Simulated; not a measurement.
# Ge4Ca2, PBE: a self-consistent calculation at fixed positions

Program: an electronic-structure code (development build), plane waves with its own PAW datasets. The cell is a known structure type with other elements put in, at an estimated volume. It was generated, and needn't be a real material.

## Input

Lengths are in Å, energies in eV and positions fractional. Keys for the starting density, mixing and convergence are left out.

```yaml
crystal:
  lattice:
    - [4.197183, 0.0, 0.0]
    - [0.0, 3.784331, 0.0]
    - [-1.777588, 0.0, 7.693441]
  atoms:
    - { symbol: Ge, position: [0.0491, 0.25, 0.614] }
    - { symbol: Ge, position: [0.9509, 0.75, 0.386] }
    - { symbol: Ca, position: [0.4108, 0.25, 0.2901] }
    - { symbol: Ca, position: [0.5892, 0.75, 0.7099] }
    - { symbol: Ge, position: [0.8006, 0.25, 0.0156] }
    - { symbol: Ge, position: [0.1994, 0.75, 0.9844] }
kpoints:
  mp_grid: { grid: [5, 5, 3], shift: [0.5, 0.0, 0.0] }
magnetization:
  spin_polarized: false
scf:
  occupations: { method: fermi_dirac }
  lower_state_search: "off"
hamiltonian:
  pseudopotentials: { kind: paw }
  xc: pbe
basis:
  ecutwfc: 420
```

## Result

- Free energy: -20814.9103 eV per cell, -3469.1517 eV per atom (its zero depends on the PAW datasets)
- Energy extrapolated to zero smearing: -20814.8341 eV per cell
- Valence electrons: 76
- k-points at the start of the run: 24
- Spin: not polarised

Electrons near each atom are the smooth valence density's integral over a sphere (radii in Å: Ge 1.40, Ca 1.40). The spheres may overlap, only waves up to 11 Å⁻¹ are summed, and the values aren't ionic charges.

| Atom | Electrons |
|---|---|
| Ge 1 | 13.01 |
| Ge 2 | 13.01 |
| Ca 3 | 8.63 |
| Ca 4 | 8.63 |
| Ge 5 | 12.90 |
| Ge 6 | 12.90 |

Long-wave Fourier components of the smooth valence density, as the integral over the cell of the density times exp(-iG·r), in electrons:

| h k l | d, Å | Re | Im |
|---|---|---|---|
| 0 0 1 | 7.693 | 1.81 | 0.00 |
| 1 0 0 | 4.089 | 16.5 | 0.00 |
| 1 0 -1 | 4.004 | -5.53 | 0.00 |
| 0 0 2 | 3.847 | 12.6 | 0.00 |
| 0 1 1 | 3.396 | -0.41 | 0.00 |
| 0 1 -1 | 3.396 | 0.41 | 0.00 |
| 1 0 1 | 3.315 | -6.04 | 0.00 |
| 1 0 -2 | 3.182 | 16.8 | 0.00 |
| 1 1 0 | 2.777 | 6.31 | 0.00 |
| 1 -1 0 | 2.777 | -6.31 | 0.00 |
| 1 1 -1 | 2.750 | 3.44 | 0.00 |
| 1 -1 -1 | 2.750 | -3.44 | 0.00 |
| 0 1 2 | 2.698 | -16.6 | 0.00 |
| 0 1 -2 | 2.698 | 16.6 | 0.00 |

This state isn't known to be the ground state.
